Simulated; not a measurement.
# ZrS2Cl6, PBE: a self-consistent calculation at fixed positions

Program: an electronic-structure code (development build), plane waves with its own PAW datasets. The cell is a known structure type with other elements put in, then strained and with its atoms displaced. It was generated, and needn't be a real material.

## Input

Lengths are in Å, energies in eV and positions fractional. Keys for the starting density, mixing and convergence are left out.

```yaml
crystal:
  lattice:
    - [-0.003029, 4.752592, 4.756102]
    - [4.721807, -0.030951, 4.784024]
    - [4.69823, 4.756938, -0.007374]
  atoms:
    - { symbol: Zr, position: [0.005153, 0.002058, 0.983049] }
    - { symbol: S, position: [0.245315, 0.267788, 0.240323] }
    - { symbol: S, position: [0.733091, 0.753745, 0.757055] }
    - { symbol: Cl, position: [0.76598, 0.235913, 0.236898] }
    - { symbol: Cl, position: [0.227647, 0.765023, 0.238542] }
    - { symbol: Cl, position: [0.236156, 0.762378, 0.759312] }
    - { symbol: Cl, position: [0.772857, 0.22806, 0.76203] }
    - { symbol: Cl, position: [0.235237, 0.22515, 0.76766] }
    - { symbol: Cl, position: [0.771925, 0.761485, 0.229856] }
kpoints:
  mp_grid: { grid: [4, 3, 4], shift: [0.0, 0.5, 0.0] }
magnetization:
  spin_polarized: false
scf:
  occupations: { method: fermi_dirac }
  lower_state_search: "off"
hamiltonian:
  pseudopotentials: { kind: paw }
  xc: pbe
basis:
  ecutwfc: 420
```

## Result

- Free energy: -12464.1113 eV per cell, -1384.9013 eV per atom (its zero depends on the PAW datasets)
- Energy extrapolated to zero smearing: -12463.8871 eV per cell
- Valence electrons: 66
- k-points at the start of the run: 26
- Spin: not polarised

Electrons near each atom are the smooth valence density's integral over a sphere (radii in Å: Zr 1.40, S 1.32, Cl 1.28). The spheres may overlap, only waves up to 11 Å⁻¹ are summed, and the values aren't ionic charges.

| Atom | Electrons |
|---|---|
| Zr 1 | 11.15 |
| S 2 | 4.64 |
| S 3 | 4.64 |
| Cl 4 | 6.22 |
| Cl 5 | 6.22 |
| Cl 6 | 6.31 |
| Cl 7 | 6.33 |
| Cl 8 | 6.33 |
| Cl 9 | 6.24 |

Long-wave Fourier components of the smooth valence density, as its integral over the cell times exp(-iG·r), in electrons:

| h k l | d, Å | Re | Im |
|---|---|---|---|
| 0 1 0 | 5.518 | 12.5 | 0.00 |
| 0 0 1 | 5.482 | 12.7 | 1.01 |
| 1 0 0 | 5.476 | 12.9 | -0.36 |
| 1 1 1 | 5.471 | 12.6 | 0.63 |
| 1 1 0 | 4.774 | 11.3 | -0.41 |
| 1 0 1 | 4.770 | 11.2 | -0.04 |
| 0 1 1 | 4.711 | 11.0 | 1.86 |
| 0 1 -1 | 3.387 | 4.80 | -1.78 |
| 2 1 1 | 3.362 | 4.91 | 0.50 |
| 1 -1 0 | 3.361 | 4.81 | 0.42 |
| 1 2 1 | 3.361 | 4.74 | -0.37 |
| 1 0 -1 | 3.346 | 4.67 | -0.22 |
| 1 1 2 | 3.343 | 4.54 | 1.21 |
| 1 2 0 | 2.886 | 5.06 | -0.49 |

This state isn't known to be the ground state.
